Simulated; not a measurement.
# TbPt3, PBE: a self-consistent calculation at fixed positions

Program: an electronic-structure code (development build), plane waves with its own PAW datasets. The cell is strained, with displaced atoms. It was generated, and needn't be a real material.

## Input

Lengths are in Å, energies in eV and positions fractional. Keys for the starting density, mixing and convergence are left out.

```yaml
crystal:
  lattice:
    - [4.057562, -0.033845, 0.014276]
    - [-0.033845, 3.960069, -1.7e-05]
    - [0.014276, -1.7e-05, 4.013568]
  atoms:
    - { symbol: Tb, position: [0.981256, 0.008785, 0.07386] }
    - { symbol: Pt, position: [0.87358, 0.508342, 0.472917] }
    - { symbol: Pt, position: [0.544218, 0.961716, 0.507701] }
    - { symbol: Pt, position: [0.480642, 0.403696, 0.881901] }
kpoints:
  mp_grid: { grid: [5, 5, 5], shift: [0.0, 0.5, 0.5] }
magnetization:
  spin_polarized: false
scf:
  occupations: { method: fermi_dirac, width: 0.0475 }
  lower_state_search: "off"
hamiltonian:
  pseudopotentials: { kind: paw }
  xc: pbe
basis:
  ecutwfc: 420
```

## Result

- Free energy: -47505.1631 eV per cell, -11876.2908 eV per atom (its zero depends on the PAW datasets)
- Energy extrapolated to zero smearing: -47505.0456 eV per cell
- Valence electrons: 73
- k-points at the start of the run: 63
- Spin: not polarised

Electrons near each atom are the smooth valence density's integral over a sphere (radii in Å: Tb 1.40, Pt 1.40). The spheres may overlap, only waves up to 11 Å⁻¹ are summed, and the values aren't ionic charges.

| Atom | Electrons |
|---|---|
| Tb 1 | 17.50 |
| Pt 2 | 17.73 |
| Pt 3 | 17.74 |
| Pt 4 | 17.54 |

Long-wave Fourier components of the smooth valence density, as the integral over the cell of the density times exp(-iG·r), in electrons:

| h k l | d, Å | Re | Im |
|---|---|---|---|
| 1 0 0 | 4.057 | -2.84 | 13.4 |
| 0 0 1 | 4.013 | -4.11 | 1.09 |
| 0 1 0 | 3.960 | 2.64 | -4.51 |
| 1 0 1 | 2.863 | 7.77 | -23.6 |
| 1 -1 0 | 2.858 | 4.32 | -5.50 |
| 1 0 -1 | 2.843 | 2.54 | 3.80 |
| 0 1 1 | 2.819 | 7.49 | -16.3 |
| 0 1 -1 | 2.819 | 0.21 | 0.59 |
| 1 1 0 | 2.810 | 0.95 | 1.03 |
| 1 -1 1 | 2.333 | 27.8 | 1.96 |
| 1 -1 -1 | 2.323 | 23.5 | -0.79 |
| 1 1 1 | 2.307 | 22.0 | 9.99 |
| 1 1 -1 | 2.297 | 30.3 | 8.78 |
| 2 0 0 | 2.029 | 19.2 | 6.47 |

This state isn't known to be the ground state. Spin polarisation was switched off, and a magnetic state may lie much lower.
